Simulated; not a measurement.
# Pt2H8Bi4, r2SCAN: a self-consistent calculation at fixed positions

Program: an electronic-structure code (development build), plane waves with its own PAW datasets. The cell is a known structure type with other elements put in, at an estimated volume. It was generated, and needn't be a real material.

## Input

Lengths are in Å, energies in eV and positions fractional. Keys for the starting density, mixing and convergence are left out.

```yaml
crystal:
  lattice:
    - [5.350019, 0.0, 0.0]
    - [0.0, 5.350019, 0.0]
    - [0.0, 0.0, 7.748998]
  atoms:
    - { symbol: Pt, position: [0.0, 0.0, 0.0] }
    - { symbol: Pt, position: [0.5, 0.5, 0.5] }
    - { symbol: H, position: [0.201, 0.201, 0.0] }
    - { symbol: H, position: [0.299, 0.701, 0.5] }
    - { symbol: H, position: [0.799, 0.799, 0.0] }
    - { symbol: H, position: [0.701, 0.299, 0.5] }
    - { symbol: H, position: [0.0, 0.0, 0.195] }
    - { symbol: H, position: [0.5, 0.5, 0.695] }
    - { symbol: H, position: [0.5, 0.5, 0.305] }
    - { symbol: H, position: [0.0, 0.0, 0.805] }
    - { symbol: Bi, position: [0.0, 0.5, 0.25] }
    - { symbol: Bi, position: [0.0, 0.5, 0.75] }
    - { symbol: Bi, position: [0.5, 0.0, 0.25] }
    - { symbol: Bi, position: [0.5, 0.0, 0.75] }
kpoints:
  mp_grid: { grid: [4, 4, 3], shift: [0.0, 0.0, 0.0] }
magnetization:
  spin_polarized: false
scf:
  occupations: { method: fermi_dirac }
  lower_state_search: "off"
hamiltonian:
  pseudopotentials: { kind: paw }
  xc: r2scan
basis:
  ecutwfc: 500
```

## Result

- Free energy: -74837.2771 eV per cell, -5345.5198 eV per atom (its zero depends on the PAW datasets)
- Energy extrapolated to zero smearing: -74837.1354 eV per cell
- Valence electrons: 104
- k-points at the start of the run: 12
- Spin: not polarised

Electrons near each atom are the smooth valence density's integral over a sphere (radii in Å: Pt 1.40, H 0.66, Bi 1.40). The spheres may overlap, only waves up to 11 Å⁻¹ are summed, and the values aren't ionic charges.

| Atom | Electrons |
|---|---|
| Pt 1 | 17.78 |
| Pt 2 | 17.78 |
| H 3 | 0.78 |
| H 4 | 0.78 |
| H 5 | 0.78 |
| H 6 | 0.78 |
| H 7 | 0.77 |
| H 8 | 0.77 |
| H 9 | 0.77 |
| H 10 | 0.77 |
| Bi 11 | 12.59 |
| Bi 12 | 12.59 |
| Bi 13 | 12.59 |
| Bi 14 | 12.59 |

Long-wave Fourier components of the smooth valence density, as its integral over the cell times exp(-iG·r), in electrons:

| h k l | d, Å | Re | Im |
|---|---|---|---|
| 0 1 1 | 4.403 | 30.3 | 0.00 |
| 0 1 -1 | 4.403 | 30.3 | 0.00 |
| 1 0 1 | 4.403 | 30.3 | 0.00 |
| 1 0 -1 | 4.403 | 30.3 | 0.00 |
| 0 0 2 | 3.874 | -12.0 | 0.00 |
| 1 1 0 | 3.783 | -9.34 | 0.00 |
| 1 -1 0 | 3.783 | -9.34 | 0.00 |
| 1 1 1 | 3.400 | -2.52 | 0.00 |
| 1 1 -1 | 3.400 | -2.52 | 0.00 |
| 1 -1 1 | 3.400 | 2.52 | 0.00 |
| 1 -1 -1 | 3.400 | 2.52 | 0.00 |
| 1 1 2 | 2.707 | 45.7 | 0.00 |
| 1 1 -2 | 2.707 | 45.7 | 0.00 |
| 1 -1 2 | 2.707 | 45.7 | 0.00 |

This state isn't known to be the ground state.
